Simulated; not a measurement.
# O, a composed functional: a self-consistent calculation at fixed positions

Program: an electronic-structure code (development build), plane waves with its own PAW datasets. The system is an isolated atom, molecule or cluster in a periodic box.

## Input

Lengths are in Å, energies in eV and positions fractional. Keys for the starting density, mixing and convergence are left out.

```yaml
crystal:
  lattice:
    - [11.174517, 0.0, 0.0]
    - [0.0, 11.021612, 0.0]
    - [0.0, 0.0, 10.675115]
  atoms:
    - { symbol: O, position: [0.5, 0.5, 0.5], spin: 2.0 }
kpoints:
  mp_grid: { grid: [1, 1, 1], shift: [0, 0, 0] }
magnetization:
  spin_polarized: true
scf:
  occupations: { method: gaussian, width: 0.0204 }
hamiltonian:
  pseudopotentials: { kind: paw }
  xc:
    exchange: pbe
    correlation: pbe
    exx: { coeff: 0.275, omega: 0.332 }
basis:
  ecutwfc: 420
```

## Result

- Free energy: -561.9341 eV per cell, -561.9341 eV per atom (its zero depends on the PAW datasets)
- Valence electrons: 6
- k-points at the start of the run: 1
- Spin: collinear
- Total spin moment of the cell: about 2.0 μB

Electrons near each atom are the smooth valence density's integral over a sphere (radii in Å: O 0.95). The spheres may overlap, only waves up to 11 Å⁻¹ are summed, and the values aren't ionic charges. The spin moments are the program's own, from other spheres that don't overlap.

| Atom | Electrons | Spin moment, μB |
|---|---|---|
| O 1 | 5.04 | 2.00 |

Long-wave Fourier components of the smooth valence density, as its integral over the cell times exp(-iG·r), in electrons:

| h k l | d, Å | Re | Im |
|---|---|---|---|
| 1 0 0 | 11.175 | -5.85 | 0.00 |
| 0 1 0 | 11.022 | -5.85 | 0.00 |
| 0 0 1 | 10.675 | -5.79 | 0.00 |
| 1 1 0 | 7.847 | 5.70 | 0.00 |
| 1 -1 0 | 7.847 | 5.70 | 0.00 |
| 1 0 1 | 7.719 | 5.65 | 0.00 |
| 1 0 -1 | 7.719 | 5.65 | 0.00 |
| 0 1 1 | 7.668 | 5.64 | 0.00 |
| 0 1 -1 | 7.668 | 5.64 | 0.00 |
| 1 1 1 | 6.323 | -5.51 | 0.00 |
| 1 1 -1 | 6.323 | -5.51 | 0.00 |
| 1 -1 1 | 6.323 | -5.51 | 0.00 |
| 1 -1 -1 | 6.323 | -5.51 | 0.00 |
| 2 0 0 | 5.587 | 5.43 | 0.00 |

This state isn't known to be the ground state.
